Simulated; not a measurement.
# In4N4Sc12, r2SCAN: a self-consistent calculation at fixed positions

Program: an electronic-structure code (development build), plane waves with its own PAW datasets. The cell is strained, with displaced atoms. It was generated, and needn't be a real material.

## Input

Lengths are in Å, energies in eV and positions fractional. Keys for the starting density, mixing and convergence are left out.

```yaml
crystal:
  lattice:
    - [9.042021, -0.003572, -0.019593]
    - [-0.003572, 9.108672, 0.020624]
    - [-0.009796, 0.010312, 4.5218]
  atoms:
    - { symbol: In, position: [0.997067, 0.00082, 0.013197] }
    - { symbol: In, position: [0.998994, 0.49846, 0.01082] }
    - { symbol: In, position: [0.498795, 0.995569, 0.00249] }
    - { symbol: In, position: [0.504975, 0.49862, 0.009263] }
    - { symbol: "N", position: [0.254354, 0.245867, 0.496308] }
    - { symbol: "N", position: [0.251188, 0.74969, 0.496359] }
    - { symbol: "N", position: [0.745012, 0.251226, 0.509405] }
    - { symbol: "N", position: [0.75168, 0.744972, 0.498304] }
    - { symbol: Sc, position: [0.250698, 0.256371, 0.993409] }
    - { symbol: Sc, position: [0.247465, 0.746351, 0.991001] }
    - { symbol: Sc, position: [0.752994, 0.248236, 0.999413] }
    - { symbol: Sc, position: [0.747611, 0.748112, 0.009914] }
    - { symbol: Sc, position: [0.003514, 0.248971, 0.493113] }
    - { symbol: Sc, position: [0.996892, 0.744822, 0.506107] }
    - { symbol: Sc, position: [0.49786, 0.256804, 0.487217] }
    - { symbol: Sc, position: [0.497788, 0.745412, 0.498338] }
    - { symbol: Sc, position: [0.255977, 0.000493, 0.509068] }
    - { symbol: Sc, position: [0.246342, 0.499509, 0.49841] }
    - { symbol: Sc, position: [0.749037, 0.993327, 0.504243] }
    - { symbol: Sc, position: [0.745046, 0.499447, 0.47581] }
kpoints:
  mp_grid: { grid: [2, 2, 4], shift: [0.0, 0.0, 0.5] }
magnetization:
  spin_polarized: false
scf:
  occupations: { method: fermi_dirac }
  lower_state_search: "off"
hamiltonian:
  pseudopotentials: { kind: paw }
  xc: r2scan
basis:
  ecutwfc: 500
```

## Result

- Free energy: -49698.8403 eV per cell, -2484.9420 eV per atom (its zero depends on the PAW datasets)
- Energy extrapolated to zero smearing: -49698.6848 eV per cell
- Valence electrons: 204
- k-points at the start of the run: 8
- Spin: not polarised

Electrons near each atom are the smooth valence density's integral over a sphere (radii in Å: In 1.40, N 1.02, Sc 1.40). The spheres may overlap, only waves up to 11 Å⁻¹ are summed, and the values aren't ionic charges.

| Atom | Electrons |
|---|---|
| In 1 | 11.61 |
| In 2 | 11.64 |
| In 3 | 11.62 |
| In 4 | 11.65 |
| N 5 | 4.92 |
| N 6 | 4.90 |
| N 7 | 4.88 |
| N 8 | 4.92 |
| Sc 9 | 9.60 |
| Sc 10 | 9.59 |
| Sc 11 | 9.59 |
| Sc 12 | 9.61 |
| Sc 13 | 9.56 |
| Sc 14 | 9.59 |
| Sc 15 | 9.63 |
| Sc 16 | 9.60 |
| Sc 17 | 9.57 |
| Sc 18 | 9.58 |
| Sc 19 | 9.55 |
| Sc 20 | 9.62 |

Long-wave Fourier components of the smooth valence density, as the integral over the cell of the density times exp(-iG·r), in electrons:

| h k l | d, Å | Re | Im |
|---|---|---|---|
| 0 1 0 | 9.109 | -1.73 | 0.39 |
| 1 0 0 | 9.042 | -0.64 | 0.29 |
| 1 -1 0 | 6.420 | 0.89 | 0.23 |
| 1 1 0 | 6.415 | -0.71 | -0.24 |
| 0 2 0 | 4.554 | -9.97 | 0.64 |
| 0 0 1 | 4.522 | -9.96 | -3.39 |
| 2 0 0 | 4.521 | -9.98 | 0.05 |
| 1 -2 0 | 4.069 | -0.19 | 2.10 |
| 1 2 0 | 4.066 | -0.40 | -0.81 |
| 0 1 1 | 4.058 | -0.25 | 1.93 |
| 1 0 -1 | 4.051 | -1.49 | 0.81 |
| 2 -1 0 | 4.051 | -0.18 | 2.53 |
| 2 1 0 | 4.048 | -0.17 | 2.08 |
| 0 1 -1 | 4.043 | 0.80 | -2.45 |

This state isn't known to be the ground state.
